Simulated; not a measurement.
# I5Y2, PBE: a self-consistent calculation at fixed positions

Program: an electronic-structure code (development build), plane waves with its own PAW datasets. The cell is a crystal's, with a point defect. It was generated, and needn't be a real material.

## Input

Lengths are in Å, energies in eV and positions fractional. Keys for the starting density, mixing and convergence are left out.

```yaml
crystal:
  lattice:
    - [7.490258, 0.13337, 0.028009]
    - [-3.629628, 6.508895, -0.057683]
    - [-3.680589, 2.078286, 7.338916]
  atoms:
    - { symbol: I, position: [0.069537, 0.591895, 0.263626] }
    - { symbol: I, position: [0.401683, 0.194136, 0.254325] }
    - { symbol: I, position: [0.889811, 0.385992, 0.741773] }
    - { symbol: I, position: [0.551931, 0.735656, 0.760054] }
    - { symbol: I, position: [0.262797, 0.059884, 0.783834] }
    - { symbol: "Y", position: [0.182109, 0.851513, 0.504514] }
    - { symbol: "Y", position: [0.827224, 0.133184, 0.536238] }
kpoints:
  mp_grid: { grid: [3, 3, 3], shift: [0.5, 0.5, 0.5] }
magnetization:
  spin_polarized: false
scf:
  occupations: { method: gaussian, width: 0.0314 }
  lower_state_search: "off"
hamiltonian:
  pseudopotentials: { kind: paw }
  xc: pbe
basis:
  ecutwfc: 420
```

## Result

- Free energy: -45269.7650 eV per cell, -6467.1093 eV per atom (its zero depends on the PAW datasets)
- Energy extrapolated to zero smearing: -45269.7617 eV per cell
- Valence electrons: 107
- k-points at the start of the run: 14
- Spin: not polarised

Electrons near each atom are the smooth valence density's integral over a sphere (radii in Å: I 1.40, Y 1.40). The spheres may overlap, only waves up to 11 Å⁻¹ are summed, and the values aren't ionic charges.

| Atom | Electrons |
|---|---|
| I 1 | 15.11 |
| I 2 | 15.14 |
| I 3 | 15.13 |
| I 4 | 15.13 |
| I 5 | 15.10 |
| Y 6 | 8.79 |
| Y 7 | 8.72 |

Long-wave Fourier components of the smooth valence density, as its integral over the cell times exp(-iG·r), in electrons:

| h k l | d, Å | Re | Im |
|---|---|---|---|
| 0 0 1 | 7.367 | -16.6 | 17.5 |
| 1 0 0 | 6.330 | 5.25 | -15.9 |
| 0 1 0 | 6.322 | 4.98 | -5.73 |
| 1 -1 -1 | 6.134 | 28.2 | -7.23 |
| 1 0 -1 | 5.670 | 5.99 | 1.99 |
| 0 1 1 | 5.616 | -10.2 | 8.88 |
| 1 -1 0 | 5.575 | -21.7 | -15.6 |
| 0 1 -1 | 4.257 | -1.34 | -8.98 |
| 1 0 1 | 4.239 | -22.1 | -5.26 |
| 1 -1 -2 | 4.158 | 0.58 | 10.3 |
| 1 1 0 | 3.841 | -13.7 | -17.4 |
| 2 -1 -1 | 3.743 | -18.2 | 7.23 |
| 1 -2 -1 | 3.724 | -16.4 | -8.10 |
| 0 0 2 | 3.683 | -45.6 | 4.50 |

This state isn't known to be the ground state.
